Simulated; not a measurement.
# CdNi, r2SCAN: a self-consistent calculation at fixed positions

Program: an electronic-structure code (development build), plane waves with its own PAW datasets. The system is an isolated atom, molecule or cluster in a periodic box.

## Input

Lengths are in Å, energies in eV and positions fractional. Keys for the starting density, mixing and convergence are left out.

```yaml
crystal:
  lattice:
    - [13.776569, 0.0, 0.0]
    - [0.0, 11.637002, 0.0]
    - [0.0, 0.0, 9.653564]
  atoms:
    - { symbol: Cd, position: [0.124814, 0.020323, 0.732875] }
    - { symbol: Ni, position: [0.296187, 0.796667, 0.636365] }
kpoints:
  mp_grid: { grid: [1, 1, 1], shift: [0.0, 0.0, 0.0] }
magnetization:
  spin_polarized: false
scf:
  occupations: { method: fermi_dirac }
  lower_state_search: "off"
hamiltonian:
  pseudopotentials: { kind: paw }
  xc: r2scan
basis:
  ecutwfc: 500
```

## Result

- Free energy: -14106.8418 eV per cell, -7053.4209 eV per atom (its zero depends on the PAW datasets)
- Energy extrapolated to zero smearing: -14106.6186 eV per cell
- Valence electrons: 38
- k-points at the start of the run: 1
- Spin: not polarised

Electrons near each atom are the smooth valence density's integral over a sphere (radii in Å: Cd 1.40, Ni 1.38). The spheres may overlap, only waves up to 11 Å⁻¹ are summed, and the values aren't ionic charges.

| Atom | Electrons |
|---|---|
| Cd 1 | 18.58 |
| Ni 2 | 16.85 |

Long-wave Fourier components of the smooth valence density, as its integral over the cell times exp(-iG·r), in electrons:

| h k l | d, Å | Re | Im |
|---|---|---|---|
| 1 0 0 | 13.777 | 8.75 | -30.8 |
| 0 1 0 | 11.637 | 24.3 | 14.4 |
| 0 0 1 | 9.654 | -13.5 | 32.1 |
| 1 1 0 | 8.890 | 26.0 | -24.5 |
| 1 -1 0 | 8.890 | -2.36 | -11.6 |
| 1 0 1 | 7.906 | 27.3 | 21.6 |
| 1 0 -1 | 7.906 | -23.8 | 2.74 |
| 0 1 1 | 7.430 | -15.2 | 11.6 |
| 0 1 -1 | 7.430 | 4.78 | -32.4 |
| 2 0 0 | 6.888 | -14.1 | -9.05 |
| 1 1 1 | 6.539 | 10.9 | 29.2 |
| 1 1 -1 | 6.539 | -31.6 | -14.0 |
| 1 -1 1 | 6.539 | 20.5 | 2.83 |
| 1 -1 -1 | 6.539 | -1.62 | -0.32 |

This state isn't known to be the ground state.
